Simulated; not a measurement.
# Ni2F6, r2SCAN: a self-consistent calculation at fixed positions

Program: an electronic-structure code (development build), plane waves with its own PAW datasets. The cell is a known structure type with other elements put in, at an estimated volume. It was generated, and needn't be a real material.

## Input

Lengths are in Å, energies in eV and positions fractional. Keys for the starting density, mixing and convergence are left out.

```yaml
crystal:
  lattice:
    - [4.61989345, 0.0, 0.0]
    - [-2.30994723, 4.00094661, 0.0]
    - [-2.30994723, 1.33364585, 4.37334023]
  atoms:
    - { symbol: Ni, position: [0.0, 0.0, 0.0] }
    - { symbol: Ni, position: [0.5, 0.5, 0.5] }
    - { symbol: F, position: [0.91, 0.75, 0.75] }
    - { symbol: F, position: [0.25, 0.41, 0.75] }
    - { symbol: F, position: [0.59, 0.09, 0.75] }
    - { symbol: F, position: [0.09, 0.25, 0.25] }
    - { symbol: F, position: [0.75, 0.59, 0.25] }
    - { symbol: F, position: [0.41, 0.91, 0.25] }
kpoints:
  mp_grid: { grid: [5, 5, 4], shift: [0.5, 0.5, 0.0] }
magnetization:
  spin_polarized: true
scf:
  occupations: { method: fermi_dirac }
hamiltonian:
  pseudopotentials: { kind: paw }
  xc: r2scan
basis:
  ecutwfc: 500
```

## Result

- Free energy: -16547.1367 eV per cell, -2068.3921 eV per atom (its zero depends on the PAW datasets)
- Energy extrapolated to zero smearing: -16547.1072 eV per cell
- Valence electrons: 78
- k-points at the start of the run: 33
- Spin: collinear
- Total spin moment of the cell: about 2.0 μB

Electrons near each atom are the smooth valence density's integral over a sphere (radii in Å: Ni 1.38, F 0.96). The spheres may overlap, only waves up to 11 Å⁻¹ are summed, and the values aren't ionic charges. The spin moments are the program's own, from other spheres that don't overlap.

| Atom | Electrons | Spin moment, μB |
|---|---|---|
| Ni 1 | 18.43 | 0.94 |
| Ni 2 | 18.43 | 0.94 |
| F 3 | 6.72 | 0.01 |
| F 4 | 6.72 | 0.01 |
| F 5 | 6.72 | 0.01 |
| F 6 | 6.72 | 0.01 |
| F 7 | 6.72 | 0.01 |
| F 8 | 6.72 | 0.01 |

Long-wave Fourier components of the smooth valence density, as its integral over the cell times exp(-iG·r), in electrons:

| h k l | d, Å | Re | Im |
|---|---|---|---|
| 0 1 1 | 3.416 | 28.8 | 0.00 |
| 1 0 -1 | 3.416 | 28.8 | 0.00 |
| 1 -1 0 | 3.416 | 28.8 | 0.00 |
| 0 1 -1 | 2.537 | 23.6 | 0.00 |
| 1 0 1 | 2.537 | 23.6 | 0.00 |
| 1 -1 -2 | 2.537 | 23.6 | 0.00 |
| 1 1 0 | 2.310 | 9.46 | 0.00 |
| 1 -2 -1 | 2.310 | 9.46 | 0.00 |
| 2 -1 -1 | 2.310 | 9.46 | 0.00 |
| 0 0 2 | 2.187 | -3.80 | 0.00 |
| 1 1 1 | 2.042 | -21.1 | 0.00 |
| 1 1 -1 | 2.042 | 21.1 | 0.00 |
| 1 -2 0 | 2.042 | -21.1 | 0.00 |
| 2 -1 0 | 2.042 | 21.1 | 0.00 |

This state isn't known to be the ground state.
